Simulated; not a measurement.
# O8Cd2S2, r2SCAN: a self-consistent calculation at fixed positions

Program: an electronic-structure code (development build), plane waves with its own PAW datasets. The cell is a known structure type with other elements put in, at an estimated volume. It was generated, and needn't be a real material.

## Input

Lengths are in Å, energies in eV and positions fractional. Keys for the starting density, mixing and convergence are left out.

```yaml
crystal:
  lattice:
    - [4.703881, 0.0, 0.0]
    - [0.0, 4.739271, 0.0]
    - [0.0, 0.0, 6.469434]
  atoms:
    - { symbol: O, position: [0.7, 0.062, 0.0] }
    - { symbol: O, position: [0.3, 0.562, 0.5] }
    - { symbol: O, position: [0.363, 0.682, 0.0] }
    - { symbol: O, position: [0.637, 0.182, 0.5] }
    - { symbol: O, position: [0.812, 0.655, 0.19] }
    - { symbol: O, position: [0.812, 0.655, 0.81] }
    - { symbol: O, position: [0.188, 0.155, 0.69] }
    - { symbol: O, position: [0.188, 0.155, 0.31] }
    - { symbol: Cd, position: [0.172, 0.25, 0.0] }
    - { symbol: Cd, position: [0.828, 0.75, 0.5] }
    - { symbol: S, position: [0.674, 0.75, 0.0] }
    - { symbol: S, position: [0.326, 0.25, 0.5] }
kpoints:
  mp_grid: { grid: [4, 4, 3], shift: [0.0, 0.5, 0.0] }
magnetization:
  spin_polarized: false
scf:
  occupations: { method: fermi_dirac, width: 0.0264 }
  lower_state_search: "off"
hamiltonian:
  pseudopotentials: { kind: paw }
  xc: r2scan
basis:
  ecutwfc: 500
```

## Result

- Free energy: -22893.2796 eV per cell, -1907.7733 eV per atom (its zero depends on the PAW datasets)
- Energy extrapolated to zero smearing: -22893.2796 eV per cell
- Valence electrons: 100
- k-points at the start of the run: 12
- Spin: not polarised

Electrons near each atom are the smooth valence density's integral over a sphere (radii in Å: O 0.95, Cd 1.40, S 1.32). The spheres may overlap, only waves up to 11 Å⁻¹ are summed, and the values aren't ionic charges.

| Atom | Electrons |
|---|---|
| O 1 | 5.97 |
| O 2 | 5.97 |
| O 3 | 5.94 |
| O 4 | 5.94 |
| O 5 | 6.03 |
| O 6 | 6.03 |
| O 7 | 6.03 |
| O 8 | 6.03 |
| Cd 9 | 18.70 |
| Cd 10 | 18.70 |
| S 11 | 10.21 |
| S 12 | 10.21 |

Long-wave Fourier components of the smooth valence density, as its integral over the cell times exp(-iG·r), in electrons:

| h k l | d, Å | Re | Im |
|---|---|---|---|
| 1 0 0 | 4.704 | 9.81 | 0.00 |
| 0 1 1 | 3.823 | 1.05 | -12.8 |
| 0 1 -1 | 3.823 | 1.05 | -12.8 |
| 1 0 1 | 3.804 | 0.00 | -12.5 |
| 1 0 -1 | 3.804 | 0.00 | -12.5 |
| 1 1 0 | 3.339 | -34.3 | 1.58 |
| 1 -1 0 | 3.339 | 34.3 | 1.58 |
| 0 0 2 | 3.235 | 38.0 | 0.00 |
| 1 1 1 | 2.967 | -1.57 | -16.7 |
| 1 1 -1 | 2.967 | -1.57 | -16.7 |
| 1 -1 1 | 2.967 | -1.57 | 16.7 |
| 1 -1 -1 | 2.967 | -1.57 | 16.7 |
| 1 0 2 | 2.665 | -2.52 | 0.00 |
| 1 0 -2 | 2.665 | -2.52 | 0.00 |

This state isn't known to be the ground state.
